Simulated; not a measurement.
# S8Y4K2Cu2, PBE: a self-consistent calculation at fixed positions

Program: an electronic-structure code (development build), plane waves with its own PAW datasets. The cell is a slab in vacuum. It was generated, and needn't be a real material.

## Input

Lengths are in Å, energies in eV and positions fractional. Keys for the starting density, mixing and convergence are left out.

```yaml
crystal:
  lattice:
    - [13.687058, 0.0, 0.0]
    - [0.05711, 3.975926, 0.0]
    - [0.0, 0.0, 22.81572112]
  atoms:
    - { symbol: S, position: [0.394502, 0.529935, 0.51135133] }
    - { symbol: S, position: [0.888104, 0.015611, 0.52767538] }
    - { symbol: S, position: [0.611841, 0.02624, 0.52906711] }
    - { symbol: S, position: [0.109118, 0.530275, 0.51289922] }
    - { symbol: "Y", position: [0.929965, 0.529658, 0.45187601] }
    - { symbol: "Y", position: [0.438835, 0.021547, 0.58888049] }
    - { symbol: "Y", position: [0.058215, 0.024366, 0.58423425] }
    - { symbol: "Y", position: [0.565361, 0.514664, 0.45196954] }
    - { symbol: S, position: [0.007839, 0.038121, 0.37670558] }
    - { symbol: S, position: [0.499272, 0.044867, 0.37255014] }
    - { symbol: K, position: [0.743771, 0.523368, 0.60427615] }
    - { symbol: K, position: [0.252952, 0.02712, 0.44171091] }
    - { symbol: S, position: [0.747086, 0.514203, 0.41464517] }
    - { symbol: S, position: [0.244452, 0.027118, 0.62744987] }
    - { symbol: Cu, position: [0.741955, 0.039526, 0.46978056], spin: 1.0 }
    - { symbol: Cu, position: [0.243336, 0.528002, 0.57449902], spin: -1.0 }
kpoints:
  mp_grid: { grid: [2, 5, 1], shift: [0.0, 0.5, 0.0] }
magnetization:
  spin_polarized: true
scf:
  occupations: { method: fermi_dirac }
hamiltonian:
  pseudopotentials: { kind: paw }
  xc: pbe
efield:
  axis: 3
  dipole_correction: true
  amplitude: 0.091
basis:
  ecutwfc: 420
```

## Result

- Free energy: -38955.7844 eV per cell, -2434.7365 eV per atom (its zero depends on the PAW datasets)
- Energy extrapolated to zero smearing: -38955.6500 eV per cell
- Valence electrons: 148
- k-points at the start of the run: 6
- Spin: collinear
- Total spin moment of the cell: about -0.1 μB

Electrons near each atom are the smooth valence density's integral over a sphere (radii in Å: S 1.32, Y 1.40, K 1.40, Cu 1.40). The spheres may overlap, only waves up to 11 Å⁻¹ are summed, and the values aren't ionic charges. The spin moments are the program's own, from other spheres that don't overlap.

| Atom | Electrons | Spin moment, μB |
|---|---|---|
| S 1 | 5.40 | -0.01 |
| S 2 | 5.47 | 0.00 |
| S 3 | 5.49 | 0.00 |
| S 4 | 5.44 | 0.00 |
| Y 5 | 8.87 | 0.00 |
| Y 6 | 8.78 | -0.07 |
| Y 7 | 8.88 | -0.03 |
| Y 8 | 8.90 | 0.00 |
| S 9 | 5.12 | 0.19 |
| S 10 | 5.10 | 0.23 |
| K 11 | 7.83 | -0.01 |
| K 12 | 7.82 | 0.00 |
| S 13 | 5.41 | 0.01 |
| S 14 | 5.39 | 0.00 |
| Cu 15 | 18.76 | 0.02 |
| Cu 16 | 18.67 | 0.01 |

Long-wave Fourier components of the smooth valence density, as its integral over the cell times exp(-iG·r), in electrons:

| h k l | d, Å | Re | Im |
|---|---|---|---|
| 0 0 1 | 22.816 | -131 | 7.49 |
| 1 0 0 | 13.686 | -0.73 | 0.86 |
| 1 0 1 | 11.736 | 16.9 | -2.53 |
| 1 0 -1 | 11.736 | -15.9 | -3.54 |
| 0 0 2 | 11.408 | 87.5 | -11.9 |
| 1 0 2 | 8.763 | -27.9 | 7.43 |
| 1 0 -2 | 8.763 | 27.8 | 9.22 |
| 0 0 3 | 7.605 | -37.3 | 11.0 |
| 2 0 0 | 6.843 | -21.5 | -4.14 |
| 1 0 3 | 6.648 | 31.9 | -12.8 |
| 1 0 -3 | 6.648 | -32.3 | -15.2 |
| 2 0 1 | 6.554 | 21.1 | -7.82 |
| 2 0 -1 | 6.554 | 20.0 | 15.2 |
| 2 0 2 | 5.868 | -18.3 | 12.6 |

This state isn't known to be the ground state.
